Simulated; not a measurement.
# Zn12S11, r2SCAN: a self-consistent calculation at fixed positions

Program: an electronic-structure code (development build), plane waves with its own PAW datasets. The cell is a crystal's, with a point defect. It was generated, and needn't be a real material.

## Input

Lengths are in Å, energies in eV and positions fractional. Keys for the starting density, mixing and convergence are left out.

```yaml
crystal:
  lattice:
    - [0.0, 5.3865767, 5.3865767]
    - [5.3865767, 0.0, 5.3865767]
    - [8.07986504, 8.07986504, 0.0]
  atoms:
    - { symbol: Zn, position: [0.0, 0.0, 0.0] }
    - { symbol: Zn, position: [0.0, 0.0, 0.333333333] }
    - { symbol: Zn, position: [0.0, 0.0, 0.666666667] }
    - { symbol: Zn, position: [0.0, 0.5, 0.0] }
    - { symbol: Zn, position: [0.0, 0.5, 0.333333333] }
    - { symbol: Zn, position: [0.007187869, 0.497604044, 0.665069363], spin: 0.25 }
    - { symbol: Zn, position: [0.5, 0.0, 0.0] }
    - { symbol: Zn, position: [0.5, 0.0, 0.333333333] }
    - { symbol: Zn, position: [0.497604044, 0.007187869, 0.665069363], spin: 0.25 }
    - { symbol: Zn, position: [0.497604044, 0.497604044, 0.004791912], spin: 0.25 }
    - { symbol: Zn, position: [0.5, 0.5, 0.333333333] }
    - { symbol: Zn, position: [0.497604044, 0.497604044, 0.665069363], spin: 0.25 }
    - { symbol: S, position: [0.125, 0.125, 0.083333333] }
    - { symbol: S, position: [0.125, 0.125, 0.416666667] }
    - { symbol: S, position: [0.125, 0.125, 0.75] }
    - { symbol: S, position: [0.125, 0.625, 0.083333333] }
    - { symbol: S, position: [0.125, 0.625, 0.416666667] }
    - { symbol: S, position: [0.125, 0.625, 0.75] }
    - { symbol: S, position: [0.625, 0.125, 0.083333333] }
    - { symbol: S, position: [0.625, 0.125, 0.416666667] }
    - { symbol: S, position: [0.625, 0.125, 0.75] }
    - { symbol: S, position: [0.625, 0.625, 0.083333333] }
    - { symbol: S, position: [0.625, 0.625, 0.416666667] }
kpoints:
  mp_grid: { grid: [3, 3, 2], shift: [0.0, 0.0, 0.5] }
magnetization:
  spin_polarized: true
scf:
  occupations: { method: fermi_dirac, width: 0.0314 }
hamiltonian:
  pseudopotentials: { kind: paw }
  xc: r2scan
basis:
  ecutwfc: 500
total_charge: 1
```

## Result

- Free energy: -49897.5830 eV per cell, -2169.4601 eV per atom (its zero depends on the PAW datasets)
- Energy extrapolated to zero smearing: -49897.5801 eV per cell
- Valence electrons: 209
- k-points at the start of the run: 6
- Spin: collinear

Electrons near each atom are the smooth valence density's integral over a sphere (radii in Å: Zn 1.40, S 1.32). The spheres may overlap, only waves up to 11 Å⁻¹ are summed, and the values aren't ionic charges. The spin moments are the program's own, from other spheres that don't overlap.

| Atom | Electrons | Spin moment, μB |
|---|---|---|
| Zn 1 | 11.47 | 0.00 |
| Zn 2 | 11.46 | 0.00 |
| Zn 3 | 11.47 | 0.00 |
| Zn 4 | 11.47 | 0.00 |
| Zn 5 | 11.46 | 0.00 |
| Zn 6 | 11.28 | 0.02 |
| Zn 7 | 11.47 | 0.00 |
| Zn 8 | 11.46 | 0.00 |
| Zn 9 | 11.28 | 0.02 |
| Zn 10 | 11.27 | 0.02 |
| Zn 11 | 11.46 | 0.01 |
| Zn 12 | 11.27 | 0.02 |
| S 13 | 5.47 | 0.00 |
| S 14 | 5.47 | 0.00 |
| S 15 | 5.46 | 0.01 |
| S 16 | 5.46 | 0.01 |
| S 17 | 5.46 | 0.01 |
| S 18 | 5.46 | 0.01 |
| S 19 | 5.46 | 0.01 |
| S 20 | 5.46 | 0.01 |
| S 21 | 5.46 | 0.01 |
| S 22 | 5.46 | 0.01 |
| S 23 | 5.46 | 0.01 |

Long-wave Fourier components of the smooth valence density, as its integral over the cell times exp(-iG·r), in electrons:

| h k l | d, Å | Re | Im |
|---|---|---|---|
| 0 0 1 | 9.330 | -0.30 | -6.16 |
| 1 1 1 | 6.597 | -5.93 | -0.43 |
| 0 1 0 | 6.220 | 3.64 | -4.58 |
| 1 0 0 | 6.220 | 3.64 | -4.58 |
| 0 1 1 | 6.220 | 4.35 | 4.18 |
| 1 0 1 | 6.220 | 4.35 | 4.18 |
| 1 1 0 | 5.387 | 0.00 | 5.97 |
| 1 1 2 | 5.387 | 0.60 | -5.46 |
| 0 0 2 | 4.665 | 5.03 | -0.85 |
| 0 1 -1 | 4.526 | -3.54 | -3.15 |
| 1 0 -1 | 4.526 | -3.54 | -3.15 |
| 0 1 2 | 4.526 | -3.82 | 3.93 |
| 1 0 2 | 4.526 | -3.82 | 3.93 |
| 1 -1 0 | 3.809 | -3.64 | 0.00 |

This state isn't known to be the ground state.
